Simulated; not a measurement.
# Tm6I4Al4, a composed functional: a self-consistent calculation at fixed positions

Program: an electronic-structure code (development build), plane waves with its own PAW datasets. The cell is a known structure type with other elements put in, then strained and with its atoms displaced. It was generated, and needn't be a real material.

## Input

Lengths are in Å, energies in eV and positions fractional. Keys for the starting density, mixing and convergence are left out.

```yaml
crystal:
  lattice:
    - [0.028527, 4.048915, 0.029552]
    - [9.328882, -1.959209, 0.124045]
    - [-3.408581, 1.929525, -10.01277]
  atoms:
    - { symbol: Tm, position: [0.450843, 0.61899, 0.690878] }
    - { symbol: Tm, position: [0.523226, 0.382044, 0.312845] }
    - { symbol: Tm, position: [0.266088, 0.693826, 0.205557] }
    - { symbol: Tm, position: [0.76109, 0.30901, 0.797289] }
    - { symbol: Tm, position: [0.176713, 0.946959, 0.612502] }
    - { symbol: Tm, position: [0.818102, 0.051582, 0.390639] }
    - { symbol: I, position: [0.860935, 0.660911, 0.937885] }
    - { symbol: I, position: [0.155286, 0.334712, 0.054007] }
    - { symbol: I, position: [0.56773, 0.988347, 0.836539] }
    - { symbol: I, position: [0.414111, 0.021383, 0.168171] }
    - { symbol: Al, position: [0.662093, 0.732958, 0.412609] }
    - { symbol: Al, position: [0.332058, 0.260677, 0.576009] }
    - { symbol: Al, position: [0.066614, 0.61715, 0.464708] }
    - { symbol: Al, position: [0.914298, 0.389667, 0.538788] }
kpoints:
  mp_grid: { grid: [5, 2, 2], shift: [0.5, 0.5, 0.0] }
magnetization:
  spin_polarized: false
scf:
  occupations: { method: fermi_dirac, width: 0.0632 }
  lower_state_search: standard
hamiltonian:
  pseudopotentials: { kind: paw }
  xc: { exchange: r2scan, correlation: pbe }
basis:
  ecutwfc: 500
```

## Result

- Free energy: -109802.3218 eV per cell, -7843.0230 eV per atom (its zero depends on the PAW datasets)
- Energy extrapolated to zero smearing: -109801.8199 eV per cell
- Valence electrons: 218
- k-points at the start of the run: 10
- Spin: not polarised

Electrons near each atom are the smooth valence density's integral over a sphere (radii in Å: Tm 1.40, I 1.40, Al 1.40). The spheres may overlap, only waves up to 11 Å⁻¹ are summed, and the values aren't ionic charges.

| Atom | Electrons |
|---|---|
| Tm 1 | 20.84 |
| Tm 2 | 20.84 |
| Tm 3 | 20.85 |
| Tm 4 | 20.83 |
| Tm 5 | 20.87 |
| Tm 6 | 20.88 |
| I 7 | 15.19 |
| I 8 | 15.17 |
| I 9 | 15.22 |
| I 10 | 15.22 |
| Al 11 | 2.39 |
| Al 12 | 2.36 |
| Al 13 | 2.46 |
| Al 14 | 2.44 |

Long-wave Fourier components of the smooth valence density, as its integral over the cell times exp(-iG·r), in electrons:

| h k l | d, Å | Re | Im |
|---|---|---|---|
| 0 0 1 | 9.975 | -1.32 | 0.83 |
| 0 1 0 | 8.797 | 4.54 | -0.69 |
| 0 1 -1 | 8.086 | -12.6 | -0.22 |
| 0 1 1 | 5.712 | -24.6 | -1.60 |
| 0 1 -2 | 5.146 | -16.1 | -0.53 |
| 0 0 2 | 4.987 | -41.8 | 2.63 |
| 0 2 -1 | 4.644 | -27.0 | -1.35 |
| 0 2 0 | 4.399 | 15.6 | -1.29 |
| 0 2 -2 | 4.043 | 8.73 | 0.80 |
| 1 0 0 | 3.945 | -26.0 | -4.44 |
| 1 -1 1 | 3.909 | -16.5 | -4.96 |
| 0 1 2 | 3.821 | 40.0 | -2.75 |
| 1 -1 0 | 3.819 | -20.1 | 1.71 |
| 1 0 1 | 3.813 | -18.7 | 3.69 |

This state isn't known to be the ground state.
